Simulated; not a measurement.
# CaI, a composed functional: a self-consistent calculation at fixed positions

Program: an electronic-structure code (development build), plane waves with its own PAW datasets. The cell is a known structure type with other elements put in, at an estimated volume. It was generated, and needn't be a real material.

## Input

Lengths are in Å, energies in eV and positions fractional. Keys for the starting density, mixing and convergence are left out.

```yaml
crystal:
  lattice:
    - [0.0, 3.36606, 3.36606]
    - [3.36606, 0.0, 3.36606]
    - [3.36606, 3.36606, 0.0]
  atoms:
    - { symbol: Ca, position: [0.0, 0.0, 0.0] }
    - { symbol: I, position: [0.5, 0.5, 0.5] }
kpoints:
  mp_grid: { grid: [5, 5, 5], shift: [0.0, 0.0, 0.0] }
magnetization:
  spin_polarized: false
scf:
  occupations: { method: gaussian, width: 0.0895 }
  lower_state_search: "off"
hamiltonian:
  pseudopotentials: { kind: paw }
  xc: { exchange: r2scan, correlation: pbe }
basis:
  ecutwfc: 500
```

## Result

- Free energy: -9351.2169 eV per cell, -4675.6084 eV per atom (its zero depends on the PAW datasets)
- Energy extrapolated to zero smearing: -9351.2160 eV per cell
- Valence electrons: 27
- k-points at the start of the run: 10
- Spin: not polarised

Electrons near each atom are the smooth valence density's integral over a sphere (radii in Å: Ca 1.40, I 1.40). The spheres may overlap, only waves up to 11 Å⁻¹ are summed, and the values aren't ionic charges.

| Atom | Electrons |
|---|---|
| Ca 1 | 8.35 |
| I 2 | 15.11 |

Long-wave Fourier components of the smooth valence density, as its integral over the cell times exp(-iG·r), in electrons:

| h k l | d, Å | Re | Im |
|---|---|---|---|
| 1 1 1 | 3.887 | -5.54 | 0.00 |
| 0 1 0 | 3.887 | -5.54 | 0.00 |
| 1 0 0 | 3.887 | -5.54 | 0.00 |
| 0 0 1 | 3.887 | -5.54 | 0.00 |
| 0 1 1 | 3.366 | 17.1 | 0.00 |
| 1 0 1 | 3.366 | 17.1 | 0.00 |
| 1 1 0 | 3.366 | 17.1 | 0.00 |
| 1 1 2 | 2.380 | 12.5 | 0.00 |
| 1 2 1 | 2.380 | 12.5 | 0.00 |
| 1 -1 0 | 2.380 | 12.5 | 0.00 |
| 2 1 1 | 2.380 | 12.5 | 0.00 |
| 0 1 -1 | 2.380 | 12.5 | 0.00 |
| 1 0 -1 | 2.380 | 12.5 | 0.00 |
| 0 1 2 | 2.030 | -2.84 | 0.00 |

This state isn't known to be the ground state.
